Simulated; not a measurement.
# Mn2Sn2Sr2KCdN3O6, PBE: a self-consistent calculation at fixed positions

Program: an electronic-structure code (development build), plane waves with its own PAW datasets. The cell is a stack of two films. It was generated, and needn't be a real material.

## Input

Lengths are in Å, energies in eV and positions fractional. Keys for the starting density, mixing and convergence are left out.

```yaml
crystal:
  lattice:
    - [5.109107, 0.001711, -0.004479]
    - [0.002618, 7.812189, -0.001591]
    - [-0.007837, -0.00182, 8.929267]
  atoms:
    - { symbol: Mn, position: [0.748329, 0.245748, 0.138037] }
    - { symbol: Mn, position: [0.261932, 0.264173, 0.402774] }
    - { symbol: Sn, position: [0.23846, 0.931663, 0.123007] }
    - { symbol: Sn, position: [0.68585, 0.572668, 0.381879] }
    - { symbol: Sr, position: [0.229224, 0.490786, 0.129144] }
    - { symbol: Sr, position: [0.726084, 0.056326, 0.368682] }
    - { symbol: K, position: [0.338865, 0.54435, 0.799908] }
    - { symbol: Cd, position: [0.864656, 0.038313, 0.783598] }
    - { symbol: "N", position: [0.866668, 0.28985, 0.574746] }
    - { symbol: "N", position: [0.333297, 0.042294, 0.786609] }
    - { symbol: "N", position: [0.845543, 0.80394, 0.562141] }
    - { symbol: O, position: [0.621142, 0.281844, 0.579559] }
    - { symbol: O, position: [0.093241, 0.280463, 0.57656] }
    - { symbol: O, position: [0.352814, 0.932892, 0.673452] }
    - { symbol: O, position: [0.370717, 0.197349, 0.905174] }
    - { symbol: O, position: [0.829844, 0.428822, 0.894966] }
    - { symbol: O, position: [0.855203, 0.655354, 0.693819] }
kpoints:
  mp_grid: { grid: [4, 3, 2], shift: [0.0, 0.0, 0.0] }
magnetization:
  spin_polarized: false
scf:
  occupations: { method: fermi_dirac }
  lower_state_search: "off"
hamiltonian:
  pseudopotentials: { kind: paw }
  xc: pbe
basis:
  ecutwfc: 420
```

## Result

- Free energy: -41254.9293 eV per cell, -2426.7605 eV per atom (its zero depends on the PAW datasets)
- Energy extrapolated to zero smearing: -41254.5330 eV per cell
- Valence electrons: 158
- k-points at the start of the run: 14
- Spin: not polarised

Electrons near each atom are the smooth valence density's integral over a sphere (radii in Å: Mn 1.40, Sn 1.40, Sr 1.40, K 1.40, Cd 1.40, N 1.02, O 0.95). The spheres may overlap, only waves up to 11 Å⁻¹ are summed, and the values aren't ionic charges.

| Atom | Electrons |
|---|---|
| Mn 1 | 13.97 |
| Mn 2 | 14.64 |
| Sn 3 | 12.00 |
| Sn 4 | 12.01 |
| Sr 5 | 8.04 |
| Sr 6 | 8.20 |
| K 7 | 7.84 |
| Cd 8 | 18.50 |
| N 9 | 6.37 |
| N 10 | 5.05 |
| N 11 | 4.43 |
| O 12 | 5.88 |
| O 13 | 6.23 |
| O 14 | 5.69 |
| O 15 | 5.40 |
| O 16 | 5.33 |
| O 17 | 5.39 |

Long-wave Fourier components of the smooth valence density, as its integral over the cell times exp(-iG·r), in electrons:

| h k l | d, Å | Re | Im |
|---|---|---|---|
| 0 0 1 | 8.929 | -9.06 | 7.96 |
| 0 1 0 | 7.812 | 10.4 | -36.3 |
| 0 1 -1 | 5.881 | 13.1 | -9.67 |
| 0 1 1 | 5.878 | -0.20 | 16.0 |
| 1 0 0 | 5.109 | 5.51 | 10.8 |
| 0 0 2 | 4.465 | -14.3 | -0.24 |
| 1 0 -1 | 4.438 | 6.35 | -20.9 |
| 1 0 1 | 4.431 | -4.96 | -0.06 |
| 1 1 0 | 4.277 | 8.87 | -1.96 |
| 1 -1 0 | 4.275 | 3.84 | -1.47 |
| 0 2 0 | 3.906 | 6.82 | -6.28 |
| 0 1 -2 | 3.877 | -19.4 | -2.99 |
| 0 1 2 | 3.876 | -10.0 | -16.4 |
| 1 1 -1 | 3.860 | 26.9 | 1.59 |

This state isn't known to be the ground state.
